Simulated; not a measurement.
# Re2O6, a composed functional: a self-consistent calculation at fixed positions

Program: an electronic-structure code (development build), plane waves with its own PAW datasets. The cell is strained, with displaced atoms. It was generated, and needn't be a real material.

## Input

Lengths are in Å, energies in eV and positions fractional. Keys for the starting density, mixing and convergence are left out.

```yaml
crystal:
  lattice:
    - [2.399724, 4.083198, 0.015167]
    - [-2.339913, 4.048666, -0.000176]
    - [0.014178, 0.007998, 4.281511]
  atoms:
    - { symbol: Re, position: [0.312805, 0.360758, 0.21134] }
    - { symbol: Re, position: [0.682617, 0.663209, 0.713479] }
    - { symbol: O, position: [0.318232, 0.687478, 0.995371] }
    - { symbol: O, position: [0.353663, 0.0153, 0.49494] }
    - { symbol: O, position: [0.003044, 0.354993, 0.98393] }
    - { symbol: O, position: [0.667143, 0.39277, 0.477504] }
    - { symbol: O, position: [0.649578, 0.022804, 0.011112] }
    - { symbol: O, position: [0.983411, 0.656355, 0.500121] }
kpoints:
  mp_grid: { grid: [3, 3, 3], shift: [0, 0, 0] }
magnetization:
  spin_polarized: false
scf:
  occupations: { method: fermi_dirac }
hamiltonian:
  pseudopotentials: { kind: paw }
  xc: { preset: r2scan0, exx: 0.266 }
basis:
  ecutwfc: 500
```

## Result

The hybrid ran on the mesh above. Its free energy and density were then corrected to a 5×5×4 mesh, by adding the change that an r2SCAN run showed between the two meshes.

- Free energy: -25155.7585 eV per cell, -3144.4698 eV per atom (its zero depends on the PAW datasets)
- Valence electrons: 66
- k-points at the start of the run: 14
- Spin: not polarised

Electrons near each atom are the smooth valence density's integral over a sphere (radii in Å: Re 1.40, O 0.95). The spheres may overlap, only waves up to 11 Å⁻¹ are summed, and the values aren't ionic charges.

| Atom | Electrons |
|---|---|
| Re 1 | 15.06 |
| Re 2 | 15.73 |
| O 3 | 5.84 |
| O 4 | 5.85 |
| O 5 | 5.93 |
| O 6 | 5.99 |
| O 7 | 5.85 |
| O 8 | 6.04 |

Long-wave Fourier components of the smooth valence density, as the integral over the cell of the density times exp(-iG·r), in electrons:

| h k l | d, Å | Re | Im |
|---|---|---|---|
| 0 0 1 | 4.281 | 0.19 | -0.55 |
| 1 0 0 | 4.121 | -8.72 | 0.12 |
| 0 1 0 | 4.069 | -13.4 | 1.40 |
| 1 1 0 | 4.066 | -13.0 | -0.70 |
| 1 0 1 | 2.980 | -12.8 | -3.90 |
| 1 0 -1 | 2.958 | 13.5 | -5.40 |
| 0 1 -1 | 2.955 | 13.6 | -4.18 |
| 1 1 1 | 2.954 | 14.8 | 3.71 |
| 0 1 1 | 2.944 | -11.2 | -2.99 |
| 1 1 -1 | 2.943 | -11.7 | 6.26 |
| 1 -1 0 | 2.370 | 0.11 | -0.74 |
| 2 1 0 | 2.368 | 2.46 | -0.14 |
| 1 2 0 | 2.338 | 1.12 | 1.85 |
| 0 0 2 | 2.141 | 10.6 | -3.27 |

This state isn't known to be the ground state.
